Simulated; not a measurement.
# NAuCa3, RPBE: a self-consistent calculation at fixed positions

Program: an electronic-structure code (development build), plane waves with its own PAW datasets. The cell is disordered. It was generated, and needn't be a real material.

## Input

Lengths are in Å, energies in eV and positions fractional. Keys for the starting density, mixing and convergence are left out.

```yaml
crystal:
  lattice:
    - [4.746781, -0.297956, -0.097917]
    - [0.710183, 4.627823, -0.86067]
    - [0.016505, -0.570947, 5.20579]
  atoms:
    - { symbol: "N", position: [0.657589, 0.704518, 0.056022] }
    - { symbol: Au, position: [0.596835, 0.822637, 0.669149] }
    - { symbol: Ca, position: [0.076822, 0.099209, 0.937005] }
    - { symbol: Ca, position: [0.575267, 0.223728, 0.346101] }
    - { symbol: Ca, position: [0.099945, 0.722194, 0.339665] }
kpoints:
  mp_grid: { grid: [4, 4, 4], shift: [0.5, 0.0, 0.5] }
magnetization:
  spin_polarized: false
scf:
  occupations: { method: gaussian, width: 0.0298 }
  lower_state_search: "off"
hamiltonian:
  pseudopotentials: { kind: paw }
  xc: rpbe
basis:
  ecutwfc: 420
```

## Result

- Free energy: -19011.2184 eV per cell, -3802.2437 eV per atom (its zero depends on the PAW datasets)
- Energy extrapolated to zero smearing: -19011.2177 eV per cell
- Valence electrons: 54
- k-points at the start of the run: 32
- Spin: not polarised

Electrons near each atom are the smooth valence density's integral over a sphere (radii in Å: N 1.02, Au 1.40, Ca 1.40). The spheres may overlap, only waves up to 11 Å⁻¹ are summed, and the values aren't ionic charges.

| Atom | Electrons |
|---|---|
| N 1 | 4.52 |
| Au 2 | 17.99 |
| Ca 3 | 8.54 |
| Ca 4 | 8.58 |
| Ca 5 | 8.60 |

Long-wave Fourier components of the smooth valence density, as the integral over the cell of the density times exp(-iG·r), in electrons:

| h k l | d, Å | Re | Im |
|---|---|---|---|
| 0 0 1 | 5.019 | -5.12 | 2.29 |
| 1 0 0 | 4.737 | -9.12 | 8.13 |
| 0 1 0 | 4.543 | 11.5 | 13.5 |
| 0 1 -1 | 3.981 | 8.97 | -14.1 |
| 1 0 1 | 3.473 | 3.75 | -9.20 |
| 1 1 0 | 3.442 | -6.63 | -3.38 |
| 1 0 -1 | 3.417 | 13.7 | 3.37 |
| 1 1 -1 | 3.155 | -12.0 | 0.63 |
| 1 -1 0 | 3.137 | 3.36 | 5.22 |
| 0 1 1 | 2.972 | -5.95 | 1.85 |
| 1 -1 1 | 2.950 | -5.44 | 9.03 |
| 1 1 1 | 2.601 | 15.4 | -17.9 |
| 0 1 -2 | 2.522 | -11.5 | -4.31 |
| 0 0 2 | 2.509 | -3.44 | 2.05 |

This state isn't known to be the ground state.
